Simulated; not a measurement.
# Zr4S4Tb2Cl2O4H4, PBE: a self-consistent calculation at fixed positions

Program: an electronic-structure code (development build), plane waves with its own PAW datasets. The cell is a stack of two films. It was generated, and needn't be a real material.

## Input

Lengths are in Å, energies in eV and positions fractional. Keys for the starting density, mixing and convergence are left out.

```yaml
crystal:
  lattice:
    - [3.654845, 0.033379, -0.017871]
    - [0.063913, 7.01248, 0.007345]
    - [-0.061681, 0.013239, 12.613255]
  atoms:
    - { symbol: Zr, position: [0.190557, 0.245552, 0.015178] }
    - { symbol: Zr, position: [0.183396, 0.478567, 0.259895] }
    - { symbol: Zr, position: [0.694103, 0.072714, 0.24201] }
    - { symbol: Zr, position: [0.688608, 0.327805, 0.484853] }
    - { symbol: S, position: [0.201328, 0.86588, 0.140518] }
    - { symbol: S, position: [0.186993, 0.1058, 0.395018] }
    - { symbol: S, position: [0.683044, 0.466337, 0.107656] }
    - { symbol: S, position: [0.707584, 0.706293, 0.3632] }
    - { symbol: Tb, position: [0.695849, 0.352358, 0.888593] }
    - { symbol: Tb, position: [0.19856, 0.301609, 0.617887] }
    - { symbol: Cl, position: [0.194034, 0.674997, 0.869554] }
    - { symbol: Cl, position: [0.700284, 0.981579, 0.648384] }
    - { symbol: O, position: [0.19563, 0.2151, 0.800997] }
    - { symbol: O, position: [0.696843, 0.433006, 0.706754] }
    - { symbol: H, position: [0.194532, 0.066594, 0.812939] }
    - { symbol: H, position: [0.704859, 0.591364, 0.703508] }
    - { symbol: O, position: [0.216493, 0.625897, 0.552071] }
    - { symbol: O, position: [0.709869, 0.011234, 0.957335] }
    - { symbol: H, position: [0.212896, 0.723244, 0.615775] }
    - { symbol: H, position: [0.709725, 0.9195, 0.890071] }
kpoints:
  mp_grid: { grid: [5, 3, 2], shift: [0.5, 0.5, 0.0] }
magnetization:
  spin_polarized: false
scf:
  occupations: { method: fermi_dirac }
  lower_state_search: "off"
hamiltonian:
  pseudopotentials: { kind: paw }
  xc: pbe
basis:
  ecutwfc: 420
```

## Result

- Free energy: -44725.8683 eV per cell, -2236.2934 eV per atom (its zero depends on the PAW datasets)
- Energy extrapolated to zero smearing: -44725.1750 eV per cell
- Valence electrons: 152
- k-points at the start of the run: 16
- Spin: not polarised

Electrons near each atom are the smooth valence density's integral over a sphere (radii in Å: Zr 1.40, S 1.32, Tb 1.40, Cl 1.28, O 0.95, H 0.66). The spheres may overlap, only waves up to 11 Å⁻¹ are summed, and the values aren't ionic charges.

| Atom | Electrons |
|---|---|
| Zr 1 | 10.22 |
| Zr 2 | 9.87 |
| Zr 3 | 9.88 |
| Zr 4 | 10.27 |
| S 5 | 5.23 |
| S 6 | 5.38 |
| S 7 | 5.41 |
| S 8 | 5.18 |
| Tb 9 | 17.28 |
| Tb 10 | 17.33 |
| Cl 11 | 6.20 |
| Cl 12 | 6.19 |
| O 13 | 5.80 |
| O 14 | 5.75 |
| H 15 | 0.85 |
| H 16 | 0.73 |
| O 17 | 5.66 |
| O 18 | 5.68 |
| H 19 | 0.85 |
| H 20 | 0.82 |

Long-wave Fourier components of the smooth valence density, as its integral over the cell times exp(-iG·r), in electrons:

| h k l | d, Å | Re | Im |
|---|---|---|---|
| 0 0 1 | 12.613 | 1.24 | 11.5 |
| 0 1 0 | 7.012 | -18.3 | -46.6 |
| 0 0 2 | 6.306 | 1.74 | 0.28 |
| 0 1 1 | 6.134 | 21.6 | -11.5 |
| 0 1 -1 | 6.122 | -11.3 | 8.16 |
| 0 1 2 | 4.694 | -2.63 | -9.17 |
| 0 1 -2 | 4.684 | -0.89 | -6.89 |
| 0 0 3 | 4.204 | 2.44 | 31.0 |
| 1 0 0 | 3.654 | 0.27 | 0.05 |
| 0 1 3 | 3.609 | 17.7 | -10.6 |
| 0 1 -3 | 3.602 | -1.88 | 1.84 |
| 1 0 -1 | 3.519 | -2.36 | 9.27 |
| 0 2 0 | 3.506 | -8.23 | 14.8 |
| 1 0 1 | 3.501 | -1.45 | 8.43 |

This state isn't known to be the ground state.
